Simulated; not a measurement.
# Gd2PtSi4Al6, r2SCAN: a self-consistent calculation at fixed positions

Program: an electronic-structure code (development build), plane waves with its own PAW datasets. The cell is strained, with displaced atoms. It was generated, and needn't be a real material.

## Input

Lengths are in Å, energies in eV and positions fractional. Keys for the starting density, mixing and convergence are left out.

```yaml
crystal:
  lattice:
    - [4.147992, 0.000507, 6.3e-05]
    - [-2.073557, 3.589102, 0.000339]
    - [-2.073593, 1.197944, 16.949864]
  atoms:
    - { symbol: Gd, position: [0.454845, 0.588117, 0.300251] }
    - { symbol: Gd, position: [0.564403, 0.430017, 0.697454] }
    - { symbol: Pt, position: [0.001763, 0.004046, 0.000925] }
    - { symbol: Si, position: [0.145563, 0.866607, 0.405709] }
    - { symbol: Si, position: [0.869342, 0.131626, 0.595657] }
    - { symbol: Si, position: [0.713394, 0.264957, 0.200555] }
    - { symbol: Si, position: [0.26822, 0.734817, 0.795753] }
    - { symbol: Al, position: [0.813403, 0.19488, 0.444979] }
    - { symbol: Al, position: [0.176706, 0.818433, 0.553709] }
    - { symbol: Al, position: [0.684507, 0.318785, 0.043532] }
    - { symbol: Al, position: [0.314816, 0.681893, 0.9544] }
    - { symbol: Al, position: [0.063425, 0.959047, 0.149676] }
    - { symbol: Al, position: [0.962496, 0.064414, 0.854527] }
kpoints:
  mp_grid: { grid: [5, 5, 1], shift: [0.5, 0.5, 0.0] }
magnetization:
  spin_polarized: false
scf:
  occupations: { method: fermi_dirac }
  lower_state_search: standard
hamiltonian:
  pseudopotentials: { kind: paw }
  xc: r2scan
basis:
  ecutwfc: 500
```

## Result

- Free energy: -37019.5091 eV per cell, -2847.6545 eV per atom (its zero depends on the PAW datasets)
- Energy extrapolated to zero smearing: -37019.3704 eV per cell
- Valence electrons: 88
- k-points at the start of the run: 13
- Spin: not polarised

Electrons near each atom are the smooth valence density's integral over a sphere (radii in Å: Gd 1.40, Pt 1.40, Si 1.40, Al 1.40). The spheres may overlap, only waves up to 11 Å⁻¹ are summed, and the values aren't ionic charges.

| Atom | Electrons |
|---|---|
| Gd 1 | 15.88 |
| Gd 2 | 15.90 |
| Pt 3 | 17.49 |
| Si 4 | 3.59 |
| Si 5 | 3.58 |
| Si 6 | 3.52 |
| Si 7 | 3.46 |
| Al 8 | 2.20 |
| Al 9 | 2.21 |
| Al 10 | 2.37 |
| Al 11 | 2.35 |
| Al 12 | 2.19 |
| Al 13 | 2.17 |

Long-wave Fourier components of the smooth valence density, as its integral over the cell times exp(-iG·r), in electrons:

| h k l | d, Å | Re | Im |
|---|---|---|---|
| 0 0 1 | 16.950 | 5.96 | -0.16 |
| 0 0 2 | 8.475 | -6.18 | -0.61 |
| 0 0 3 | 5.650 | 34.1 | 0.25 |
| 0 0 4 | 4.237 | 19.2 | 0.17 |
| 1 0 0 | 3.583 | -6.63 | 0.98 |
| 1 -1 -1 | 3.582 | -5.63 | 0.43 |
| 0 1 0 | 3.580 | -4.88 | 0.75 |
| 1 0 -1 | 3.557 | 22.6 | -1.34 |
| 1 -1 0 | 3.556 | 23.8 | -0.15 |
| 0 1 1 | 3.554 | 25.3 | -1.42 |
| 1 0 1 | 3.457 | 11.7 | 0.15 |
| 1 -1 -2 | 3.456 | 10.4 | 0.62 |
| 0 1 -1 | 3.454 | 8.24 | -0.07 |
| 0 0 5 | 3.390 | -4.66 | -1.07 |

This state isn't known to be the ground state.
